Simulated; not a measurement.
# SmO6WBa2, PBE: a self-consistent calculation at fixed positions

Program: an electronic-structure code (development build), plane waves with its own PAW datasets. The cell is a known structure type with other elements put in, then strained and with its atoms displaced. It was generated, and needn't be a real material.

## Input

Lengths are in Å, energies in eV and positions fractional. Keys for the starting density, mixing and convergence are left out.

```yaml
crystal:
  lattice:
    - [-0.002575, 5.985621, 0.014076]
    - [6.003694, -0.002575, -0.016652]
    - [3.012376, 2.981535, -4.253083]
  atoms:
    - { symbol: Sm, position: [0.515617, 0.518636, 0.007927] }
    - { symbol: O, position: [0.272351, 0.231328, 0.509107] }
    - { symbol: O, position: [0.783373, 0.775106, 0.462864] }
    - { symbol: W, position: [0.010003, 0.034052, 0.963515] }
    - { symbol: Ba, position: [0.693344, 0.255362, 0.530865] }
    - { symbol: Ba, position: [0.265419, 0.736853, 0.520778] }
    - { symbol: O, position: [0.228201, 0.194543, 0.010112] }
    - { symbol: O, position: [0.219077, 0.761882, 0.976909] }
    - { symbol: O, position: [0.810434, 0.767357, 0.965904] }
    - { symbol: O, position: [0.761135, 0.239839, 0.995006] }
kpoints:
  mp_grid: { grid: [4, 4, 4], shift: [0.5, 0.0, 0.5] }
magnetization:
  spin_polarized: false
scf:
  occupations: { method: fermi_dirac }
  lower_state_search: "off"
hamiltonian:
  pseudopotentials: { kind: paw }
  xc: pbe
basis:
  ecutwfc: 420
```

## Result

- Free energy: -33940.2534 eV per cell, -3394.0253 eV per atom (its zero depends on the PAW datasets)
- Energy extrapolated to zero smearing: -33939.8556 eV per cell
- Valence electrons: 86
- k-points at the start of the run: 32
- Spin: not polarised

Electrons near each atom are the smooth valence density's integral over a sphere (radii in Å: Sm 1.40, O 0.95, W 1.40, Ba 1.40). The spheres may overlap, only waves up to 11 Å⁻¹ are summed, and the values aren't ionic charges.

| Atom | Electrons |
|---|---|
| Sm 1 | 14.07 |
| O 2 | 5.77 |
| O 3 | 5.64 |
| W 4 | 13.27 |
| Ba 5 | 7.40 |
| Ba 6 | 7.38 |
| O 7 | 5.76 |
| O 8 | 5.69 |
| O 9 | 5.74 |
| O 10 | 5.73 |

Long-wave Fourier components of the smooth valence density, as its integral over the cell times exp(-iG·r), in electrons:

| h k l | d, Å | Re | Im |
|---|---|---|---|
| 0 1 1 | 4.917 | 0.68 | 2.26 |
| 1 0 0 | 4.905 | 0.04 | -0.10 |
| 0 1 0 | 4.892 | 2.06 | -0.41 |
| 1 0 1 | 4.884 | 5.24 | 3.47 |
| 0 0 1 | 4.252 | 20.3 | 4.25 |
| 1 -1 0 | 4.241 | 20.6 | -4.36 |
| 1 1 1 | 4.237 | 20.7 | -3.70 |
| 1 -1 -1 | 3.013 | 12.9 | 1.37 |
| 1 1 2 | 3.002 | 13.0 | -1.65 |
| 0 2 1 | 3.002 | 13.9 | -7.62 |
| 1 1 0 | 3.000 | 14.3 | -0.51 |
| 2 0 1 | 2.993 | 13.8 | -3.55 |
| 1 -1 1 | 2.992 | 13.3 | -0.26 |
| 0 1 2 | 2.569 | -3.94 | 2.91 |

This state isn't known to be the ground state.
